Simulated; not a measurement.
# Ce2Al2O6, r2SCAN: a self-consistent calculation at fixed positions

Program: an electronic-structure code (development build), plane waves with its own PAW datasets. The cell is a known structure type with other elements put in, at an estimated volume. It was generated, and needn't be a real material.

## Input

Lengths are in Å, energies in eV and positions fractional. Keys for the starting density, mixing and convergence are left out.

```yaml
crystal:
  lattice:
    - [1.891476, 3.27613, 0.0]
    - [-1.891476, 3.27613, 0.0]
    - [0.0, 0.0, 10.814311]
  atoms:
    - { symbol: Ce, position: [0.0, 0.0, 0.0] }
    - { symbol: Ce, position: [0.0, 0.0, 0.5] }
    - { symbol: Al, position: [0.3333, 0.3334, 0.25] }
    - { symbol: Al, position: [0.6666, 0.6667, 0.75] }
    - { symbol: O, position: [0.0, 0.0, 0.25] }
    - { symbol: O, position: [0.0, 0.0, 0.75] }
    - { symbol: O, position: [0.3333, 0.3334, 0.077] }
    - { symbol: O, position: [0.6666, 0.6667, 0.577] }
    - { symbol: O, position: [0.3333, 0.3334, 0.423] }
    - { symbol: O, position: [0.6667, 0.6667, 0.923] }
kpoints:
  mp_grid: { grid: [6, 6, 2], shift: [0.0, 0.0, 0.0] }
magnetization:
  spin_polarized: false
scf:
  occupations: { method: gaussian, width: 0.088 }
  lower_state_search: standard
hamiltonian:
  pseudopotentials: { kind: paw }
  xc: r2scan
basis:
  ecutwfc: 500
```

## Result

- Free energy: -17687.3500 eV per cell, -1768.7350 eV per atom (its zero depends on the PAW datasets)
- Energy extrapolated to zero smearing: -17687.3075 eV per cell
- Valence electrons: 66
- k-points at the start of the run: 40
- Spin: not polarised

Electrons near each atom are the smooth valence density's integral over a sphere (radii in Å: Ce 1.40, Al 1.40, O 0.95). The spheres may overlap, only waves up to 11 Å⁻¹ are summed, and the values aren't ionic charges.

| Atom | Electrons |
|---|---|
| Ce 1 | 9.44 |
| Ce 2 | 9.44 |
| Al 3 | 2.62 |
| Al 4 | 2.62 |
| O 5 | 5.65 |
| O 6 | 5.65 |
| O 7 | 5.82 |
| O 8 | 5.82 |
| O 9 | 5.82 |
| O 10 | 5.82 |

Long-wave Fourier components of the smooth valence density, as the integral over the cell of the density times exp(-iG·r), in electrons:

| h k l | d, Å | Re | Im |
|---|---|---|---|
| 0 0 2 | 5.407 | 15.5 | 0.00 |
| 0 1 0 | 3.276 | 10.0 | 0.00 |
| 1 0 0 | 3.276 | 10.0 | 0.00 |
| 1 1 0 | 3.276 | 10.0 | 0.00 |
| 0 1 1 | 3.135 | -8.49 | 0.00 |
| 0 1 -1 | 3.135 | 8.49 | 0.00 |
| 1 0 1 | 3.135 | -8.49 | 0.00 |
| 1 0 -1 | 3.135 | 8.49 | 0.00 |
| 1 1 1 | 3.135 | 8.49 | 0.00 |
| 1 1 -1 | 3.135 | -8.49 | 0.00 |
| 0 1 2 | 2.802 | -5.19 | 0.00 |
| 0 1 -2 | 2.802 | -5.20 | 0.00 |
| 1 0 2 | 2.802 | -5.19 | 0.00 |
| 1 0 -2 | 2.802 | -5.19 | 0.00 |

This state isn't known to be the ground state. Spin polarisation was switched off, and a magnetic state may lie much lower.
